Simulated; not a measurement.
# Os2As4, revPBE with spin-orbit coupling: a self-consistent calculation at fixed positions

Program: an electronic-structure code (development build), plane waves with its own PAW datasets. The cell is a known structure type with other elements put in, at an estimated volume. It was generated, and needn't be a real material.

## Input

Lengths are in Å, energies in eV and positions fractional. Keys for the starting density, mixing and convergence are left out.

```yaml
crystal:
  lattice:
    - [5.303442, 0.0, 0.0]
    - [0.0, 6.126866, 0.0]
    - [0.0, 0.0, 3.029272]
  atoms:
    - { symbol: Os, position: [0.0, 0.0, 0.0], spin: 2, spin_axis: [0.0, 0.0, 1.0] }
    - { symbol: Os, position: [0.5, 0.5, 0.5], spin: 2, spin_axis: [0.0, 0.0, 1.0] }
    - { symbol: As, position: [0.1614, 0.3725, 0.0] }
    - { symbol: As, position: [0.8386, 0.6275, 0.0] }
    - { symbol: As, position: [0.6614, 0.1275, 0.5] }
    - { symbol: As, position: [0.3386, 0.8725, 0.5] }
kpoints:
  mp_grid: { grid: [4, 3, 6], shift: [0.5, 0.0, 0.5] }
magnetization:
  noncollinear: true
  spin_orbit: true
scf:
  occupations: { method: fermi_dirac }
hamiltonian:
  pseudopotentials: { kind: paw_fr }
  xc: revpbe
basis:
  ecutwfc: 420
```

## Result

- Free energy: -42288.6547 eV per cell, -7048.1091 eV per atom (its zero depends on the PAW datasets)
- Energy extrapolated to zero smearing: -42288.6530 eV per cell
- Valence electrons: 92
- k-points at the start of the run: 12
- Spin: spinor wavefunctions, with every site's spin moment under 0.01 μB

Electrons near each atom are the smooth valence density's integral over a sphere (radii in Å: Os 1.40, As 1.40). The spheres may overlap, only waves up to 11 Å⁻¹ are summed, and the values aren't ionic charges.

| Atom | Electrons |
|---|---|
| Os 1 | 15.18 |
| Os 2 | 15.18 |
| As 3 | 14.51 |
| As 4 | 14.51 |
| As 5 | 14.51 |
| As 6 | 14.51 |

Long-wave Fourier components of the smooth valence density, as its integral over the cell times exp(-iG·r), in electrons:

| h k l | d, Å | Re | Im |
|---|---|---|---|
| 1 1 0 | 4.010 | 5.81 | 0.00 |
| 1 -1 0 | 4.010 | 5.81 | 0.00 |
| 0 2 0 | 3.063 | 17.1 | 0.00 |
| 0 1 1 | 2.716 | -9.72 | 0.00 |
| 0 1 -1 | 2.716 | -9.72 | 0.00 |
| 1 2 0 | 2.653 | 31.1 | 0.00 |
| 1 -2 0 | 2.653 | -31.1 | 0.00 |
| 2 0 0 | 2.652 | -0.54 | 0.00 |
| 1 0 1 | 2.630 | 35.2 | 0.00 |
| 1 0 -1 | 2.630 | 35.2 | 0.00 |
| 2 1 0 | 2.434 | -22.2 | 0.00 |
| 2 -1 0 | 2.434 | 22.2 | 0.00 |
| 1 1 1 | 2.417 | -20.8 | 0.00 |
| 1 1 -1 | 2.417 | -20.8 | 0.00 |

This state isn't known to be the ground state.
